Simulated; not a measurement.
# Sr6Ga2N6, PBE: a self-consistent calculation at fixed positions

Program: an electronic-structure code (development build), plane waves with its own PAW datasets. The cell is strained, with displaced atoms. It was generated, and needn't be a real material.

## Input

Lengths are in Å, energies in eV and positions fractional. Keys for the starting density, mixing and convergence are left out.

```yaml
crystal:
  lattice:
    - [7.543175, -0.040137, -0.030368]
    - [-3.806347, 6.40902, 0.035461]
    - [-0.021663, 0.016702, 5.34082]
  atoms:
    - { symbol: Sr, position: [0.357958, 0.277801, 0.275503] }
    - { symbol: Sr, position: [0.062482, 0.365919, 0.695412] }
    - { symbol: Sr, position: [0.715916, 0.058155, 0.290799] }
    - { symbol: Sr, position: [0.668327, 0.732408, 0.742689] }
    - { symbol: Sr, position: [0.940111, 0.613798, 0.274362] }
    - { symbol: Sr, position: [0.312181, 0.927931, 0.747512] }
    - { symbol: Ga, position: [0.314209, 0.649284, 0.239816] }
    - { symbol: Ga, position: [0.667165, 0.321569, 0.737159] }
    - { symbol: "N", position: [0.086106, 0.388956, 0.267901] }
    - { symbol: "N", position: [0.645522, 0.064121, 0.76663] }
    - { symbol: "N", position: [0.580426, 0.721174, 0.225233] }
    - { symbol: "N", position: [0.91317, 0.60111, 0.77552] }
    - { symbol: "N", position: [0.327368, 0.902563, 0.221135] }
    - { symbol: "N", position: [0.414012, 0.290933, 0.774156] }
kpoints:
  mp_grid: { grid: [3, 3, 4], shift: [0.0, 0.0, 0.0] }
magnetization:
  spin_polarized: false
scf:
  occupations: { method: fermi_dirac }
  lower_state_search: "off"
hamiltonian:
  pseudopotentials: { kind: paw }
  xc: pbe
basis:
  ecutwfc: 420
```

## Result

- Free energy: -31140.4458 eV per cell, -2224.3176 eV per atom (its zero depends on the PAW datasets)
- Energy extrapolated to zero smearing: -31140.4403 eV per cell
- Valence electrons: 116
- k-points at the start of the run: 19
- Spin: not polarised

Electrons near each atom are the smooth valence density's integral over a sphere (radii in Å: Sr 1.40, Ga 1.40, N 1.02). The spheres may overlap, only waves up to 11 Å⁻¹ are summed, and the values aren't ionic charges.

| Atom | Electrons |
|---|---|
| Sr 1 | 8.12 |
| Sr 2 | 8.25 |
| Sr 3 | 8.34 |
| Sr 4 | 8.16 |
| Sr 5 | 8.23 |
| Sr 6 | 8.39 |
| Ga 7 | 13.48 |
| Ga 8 | 13.20 |
| N 9 | 4.92 |
| N 10 | 4.89 |
| N 11 | 4.88 |
| N 12 | 4.75 |
| N 13 | 4.82 |
| N 14 | 4.82 |

Long-wave Fourier components of the smooth valence density, as the integral over the cell of the density times exp(-iG·r), in electrons:

| h k l | d, Å | Re | Im |
|---|---|---|---|
| 1 -1 0 | 6.526 | -20.5 | 2.12 |
| 1 0 0 | 6.465 | -14.7 | -0.15 |
| 0 1 0 | 6.389 | -12.3 | -0.36 |
| 0 0 1 | 5.341 | -4.36 | 0.02 |
| 1 -1 -1 | 4.154 | -19.8 | -1.45 |
| 1 0 -1 | 4.125 | 16.7 | 0.74 |
| 1 -1 1 | 4.113 | 21.4 | -2.49 |
| 0 1 1 | 4.110 | 17.5 | 7.31 |
| 1 0 1 | 4.110 | -23.0 | -3.86 |
| 0 1 -1 | 4.085 | -14.8 | 1.72 |
| 2 -1 0 | 3.771 | -2.84 | 2.66 |
| 1 -2 0 | 3.726 | 2.30 | 1.46 |
| 1 1 0 | 3.692 | -9.83 | 2.88 |
| 2 -2 0 | 3.263 | -12.2 | 1.36 |

This state isn't known to be the ground state.
